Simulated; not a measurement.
# Ba2Br2F2, LDA: a self-consistent calculation at fixed positions

Program: an electronic-structure code (development build), plane waves with its own PAW datasets. The cell is a crystal's, with a point defect. It was generated, and needn't be a real material. It carries a charge of -1 e.

## Input

Lengths are in Å, energies in eV and positions fractional. Keys for the starting density, mixing and convergence are left out.

```yaml
crystal:
  lattice:
    - [4.449305, -0.000875, 0.018063]
    - [-0.000875, 4.466258, -0.000983]
    - [0.029815, -0.001622, 7.358452]
  atoms:
    - { symbol: Ba, position: [0.272724, 0.244716, 0.229465] }
    - { symbol: Ba, position: [0.772663, 0.735282, 0.78845] }
    - { symbol: Br, position: [0.213477, 0.151704, 0.624569] }
    - { symbol: F, position: [0.787029, 0.723529, 0.359185] }
    - { symbol: F, position: [0.761835, 0.270667, 0.993988] }
    - { symbol: Br, position: [0.281051, 0.803878, 0.996473] }
kpoints:
  mp_grid: { grid: [4, 4, 3], shift: [0.0, 0.0, 0.0] }
magnetization:
  spin_polarized: false
scf:
  occupations: { method: cold, width: 0.1084 }
  lower_state_search: "off"
hamiltonian:
  pseudopotentials: { kind: paw }
  xc: lda
total_charge: -1
basis:
  ecutwfc: 420
```

## Result

- Free energy: -18534.0362 eV per cell, -3089.0060 eV per atom (its zero depends on the PAW datasets)
- Energy extrapolated to zero smearing: -18534.0349 eV per cell
- Valence electrons: 49
- k-points at the start of the run: 26
- Spin: not polarised

Electrons near each atom are the smooth valence density's integral over a sphere (radii in Å: Ba 1.40, Br 1.40, F 0.96). The spheres may overlap, only waves up to 11 Å⁻¹ are summed, and the values aren't ionic charges.

| Atom | Electrons |
|---|---|
| Ba 1 | 7.53 |
| Ba 2 | 7.59 |
| Br 3 | 6.22 |
| F 4 | 6.60 |
| F 5 | 6.67 |
| Br 6 | 6.51 |

Long-wave Fourier components of the smooth valence density, as the integral over the cell of the density times exp(-iG·r), in electrons:

| h k l | d, Å | Re | Im |
|---|---|---|---|
| 0 0 1 | 7.358 | 7.16 | -0.78 |
| 0 1 0 | 4.466 | 2.10 | 0.73 |
| 1 0 0 | 4.449 | 2.13 | 3.29 |
| 1 0 1 | 3.821 | -4.16 | 2.58 |
| 0 1 -1 | 3.819 | 1.97 | -4.95 |
| 0 1 1 | 3.817 | -3.06 | -1.23 |
| 1 0 -1 | 3.794 | 0.42 | 0.70 |
| 0 0 2 | 3.679 | 0.01 | 3.66 |
| 1 -1 0 | 3.153 | 6.75 | -5.70 |
| 1 1 0 | 3.151 | -7.00 | -4.15 |
| 1 -1 1 | 2.904 | -12.6 | -1.38 |
| 1 1 1 | 2.903 | 13.2 | 2.04 |
| 1 -1 -1 | 2.892 | -11.1 | 3.59 |
| 1 1 -1 | 2.891 | 9.20 | -4.48 |

This state isn't known to be the ground state.
